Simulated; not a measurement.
# Si4As8, r2SCAN: a self-consistent calculation at fixed positions

Program: an electronic-structure code (development build), plane waves with its own PAW datasets. The cell matches entry 1535843 of the Crystallography Open Database, at 0.989 times its volume per atom.

## Input

Lengths are in Å, energies in eV and positions fractional. Keys for the starting density, mixing and convergence are left out.

```yaml
crystal:
  lattice:
    - [6.001474, 0.0, 0.0]
    - [0.0, 6.001474, 0.0]
    - [0.0, 0.0, 6.001474]
  atoms:
    - { symbol: Si, position: [0.0, 0.0, 0.0] }
    - { symbol: Si, position: [0.5, 0.0, 0.5] }
    - { symbol: Si, position: [0.5, 0.5, 0.0] }
    - { symbol: Si, position: [0.0, 0.5, 0.5] }
    - { symbol: As, position: [0.3842, 0.3842, 0.3842] }
    - { symbol: As, position: [0.1158, 0.6158, 0.8842] }
    - { symbol: As, position: [0.8842, 0.1158, 0.6158] }
    - { symbol: As, position: [0.6158, 0.8842, 0.1158] }
    - { symbol: As, position: [0.6158, 0.6158, 0.6158] }
    - { symbol: As, position: [0.8842, 0.3842, 0.1158] }
    - { symbol: As, position: [0.1158, 0.8842, 0.3842] }
    - { symbol: As, position: [0.3842, 0.1158, 0.8842] }
kpoints:
  mp_grid: { grid: [3, 3, 3], shift: [0.5, 0.5, 0.5] }
magnetization:
  spin_polarized: false
scf:
  occupations: { method: fermi_dirac }
  lower_state_search: "off"
hamiltonian:
  pseudopotentials: { kind: paw }
  xc: r2scan
basis:
  ecutwfc: 500
```

## Result

- Free energy: -41472.5358 eV per cell, -3456.0447 eV per atom (its zero depends on the PAW datasets)
- Energy extrapolated to zero smearing: -41472.4882 eV per cell
- Valence electrons: 136
- k-points at the start of the run: 4
- Spin: not polarised

Electrons near each atom are the smooth valence density's integral over a sphere (radii in Å: Si 1.40, As 1.40). The spheres may overlap, only waves up to 11 Å⁻¹ are summed, and the values aren't ionic charges.

| Atom | Electrons |
|---|---|
| Si 1 | 3.48 |
| Si 2 | 3.48 |
| Si 3 | 3.48 |
| Si 4 | 3.48 |
| As 5 | 14.27 |
| As 6 | 14.27 |
| As 7 | 14.27 |
| As 8 | 14.27 |
| As 9 | 14.27 |
| As 10 | 14.27 |
| As 11 | 14.27 |
| As 12 | 14.27 |

Long-wave Fourier components of the smooth valence density, as its integral over the cell times exp(-iG·r), in electrons:

| h k l | d, Å | Re | Im |
|---|---|---|---|
| 1 1 1 | 3.465 | -30.5 | 0.00 |
| 1 1 -1 | 3.465 | -30.5 | 0.00 |
| 1 -1 1 | 3.465 | -30.5 | 0.00 |
| 1 -1 -1 | 3.465 | -30.5 | 0.00 |
| 0 0 2 | 3.001 | 13.5 | 0.00 |
| 0 2 0 | 3.001 | 13.5 | 0.00 |
| 2 0 0 | 3.001 | 13.5 | 0.00 |
| 0 2 1 | 2.684 | 49.2 | 0.00 |
| 0 2 -1 | 2.684 | -49.2 | 0.00 |
| 1 0 2 | 2.684 | 49.2 | 0.00 |
| 1 0 -2 | 2.684 | -49.2 | 0.00 |
| 2 1 0 | 2.684 | 49.2 | 0.00 |
| 2 -1 0 | 2.684 | -49.2 | 0.00 |
| 1 1 2 | 2.450 | -34.2 | 0.00 |

This state isn't known to be the ground state.
